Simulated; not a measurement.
# TeClH3S3, PBE: a self-consistent calculation at fixed positions

Program: an electronic-structure code (development build), plane waves with its own PAW datasets. The cell is a known structure type with other elements put in, then strained and with its atoms displaced. It was generated, and needn't be a real material.

## Input

Lengths are in Å, energies in eV and positions fractional. Keys for the starting density, mixing and convergence are left out.

```yaml
crystal:
  lattice:
    - [3.584012, 2.070858, 3.354285]
    - [-3.63261, 2.088959, 3.394775]
    - [-0.008622, -4.163409, 3.376731]
  atoms:
    - { symbol: Te, position: [0.26101, 0.244504, 0.255309] }
    - { symbol: Cl, position: [0.568403, 0.565837, 0.57351] }
    - { symbol: H, position: [0.76304, 0.201708, 0.770697] }
    - { symbol: H, position: [0.766894, 0.766301, 0.195876] }
    - { symbol: H, position: [0.181456, 0.789271, 0.773081] }
    - { symbol: S, position: [0.999163, 0.467478, 0.965286] }
    - { symbol: S, position: [0.992266, 0.984658, 0.449175] }
    - { symbol: S, position: [0.48746, 0.9835, 0.968452] }
kpoints:
  mp_grid: { grid: [4, 4, 4], shift: [0.5, 0.5, 0.5] }
magnetization:
  spin_polarized: false
scf:
  occupations: { method: fermi_dirac }
  lower_state_search: "off"
hamiltonian:
  pseudopotentials: { kind: paw }
  xc: pbe
basis:
  ecutwfc: 420
```

## Result

- Free energy: -10808.5130 eV per cell, -1351.0641 eV per atom (its zero depends on the PAW datasets)
- Energy extrapolated to zero smearing: -10808.5096 eV per cell
- Valence electrons: 44
- k-points at the start of the run: 32
- Spin: not polarised

Electrons near each atom are the smooth valence density's integral over a sphere (radii in Å: Te 1.40, Cl 1.28, H 0.66, S 1.32). The spheres may overlap, only waves up to 11 Å⁻¹ are summed, and the values aren't ionic charges.

| Atom | Electrons |
|---|---|
| Te 1 | 14.27 |
| Cl 2 | 6.12 |
| H 3 | 0.39 |
| H 4 | 0.38 |
| H 5 | 0.39 |
| S 6 | 5.16 |
| S 7 | 5.30 |
| S 8 | 5.16 |

Long-wave Fourier components of the smooth valence density, as its integral over the cell times exp(-iG·r), in electrons:

| h k l | d, Å | Re | Im |
|---|---|---|---|
| 0 1 0 | 5.348 | 0.32 | -9.87 |
| 0 0 1 | 5.316 | -0.47 | -9.13 |
| 1 0 0 | 5.285 | -1.00 | -9.77 |
| 0 1 1 | 3.950 | -10.6 | -5.04 |
| 1 1 0 | 3.931 | -10.8 | -3.67 |
| 1 0 1 | 3.919 | -10.8 | -3.56 |
| 0 1 -1 | 3.613 | 11.2 | 1.37 |
| 1 -1 0 | 3.608 | 11.2 | -0.75 |
| 1 0 -1 | 3.598 | 11.2 | 0.34 |
| 1 1 1 | 3.375 | -9.02 | 12.1 |
| 1 -1 -1 | 2.988 | -9.82 | 11.6 |
| 1 -1 1 | 2.983 | -11.8 | -10.1 |
| 1 1 -1 | 2.982 | -10.9 | -8.85 |
| 0 2 0 | 2.674 | -1.74 | -1.10 |

This state isn't known to be the ground state.
